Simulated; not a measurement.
# SO3, r2SCAN: a self-consistent calculation at fixed positions

Program: an electronic-structure code (development build), plane waves with its own PAW datasets. The system is an isolated atom, molecule or cluster in a periodic box.

## Input

Lengths are in Å, energies in eV and positions fractional. Keys for the starting density, mixing and convergence are left out.

```yaml
crystal:
  lattice:
    - [14.138324, 0.0, 0.0]
    - [0.0, 14.138324, 0.0]
    - [0.0, 0.0, 14.138324]
  atoms:
    - { symbol: S, position: [0.5, 0.5, 0.5] }
    - { symbol: O, position: [0.606162866, 0.5, 0.5] }
    - { symbol: O, position: [0.446918567, 0.591939739, 0.5] }
    - { symbol: O, position: [0.446918567, 0.408060261, 0.5] }
kpoints:
  mp_grid: { grid: [1, 1, 1], shift: [0.0, 0.0, 0.0] }
magnetization:
  spin_polarized: false
scf:
  occupations: { method: fermi_dirac }
  lower_state_search: "off"
hamiltonian:
  pseudopotentials: { kind: paw }
  xc: r2scan
basis:
  ecutwfc: 500
```

## Result

- Free energy: -2607.2414 eV per cell, -651.8103 eV per atom (its zero depends on the PAW datasets)
- Energy extrapolated to zero smearing: -2607.2414 eV per cell
- Valence electrons: 24
- k-points at the start of the run: 1
- Spin: not polarised

Electrons near each atom are the smooth valence density's integral over a sphere (radii in Å: S 1.32, O 0.95). The spheres may overlap, only waves up to 11 Å⁻¹ are summed, and the values aren't ionic charges.

| Atom | Electrons |
|---|---|
| S 1 | 8.28 |
| O 2 | 5.75 |
| O 3 | 5.75 |
| O 4 | 5.75 |

Long-wave Fourier components of the smooth valence density, as its integral over the cell times exp(-iG·r), in electrons:

| h k l | d, Å | Re | Im |
|---|---|---|---|
| 0 0 1 | 14.138 | -23.5 | 0.00 |
| 0 1 0 | 14.138 | -21.5 | 0.00 |
| 1 0 0 | 14.138 | -21.5 | -0.22 |
| 0 1 1 | 9.997 | 21.0 | 0.00 |
| 0 1 -1 | 9.997 | 21.0 | 0.00 |
| 1 0 1 | 9.997 | 21.0 | 0.21 |
| 1 0 -1 | 9.997 | 21.0 | 0.21 |
| 1 1 0 | 9.997 | 19.2 | -0.42 |
| 1 -1 0 | 9.997 | 19.2 | -0.42 |
| 1 1 1 | 8.163 | -18.8 | 0.41 |
| 1 1 -1 | 8.163 | -18.8 | 0.41 |
| 1 -1 1 | 8.163 | -18.8 | 0.41 |
| 1 -1 -1 | 8.163 | -18.8 | 0.41 |
| 0 0 2 | 7.069 | 22.1 | 0.00 |

This state isn't known to be the ground state.
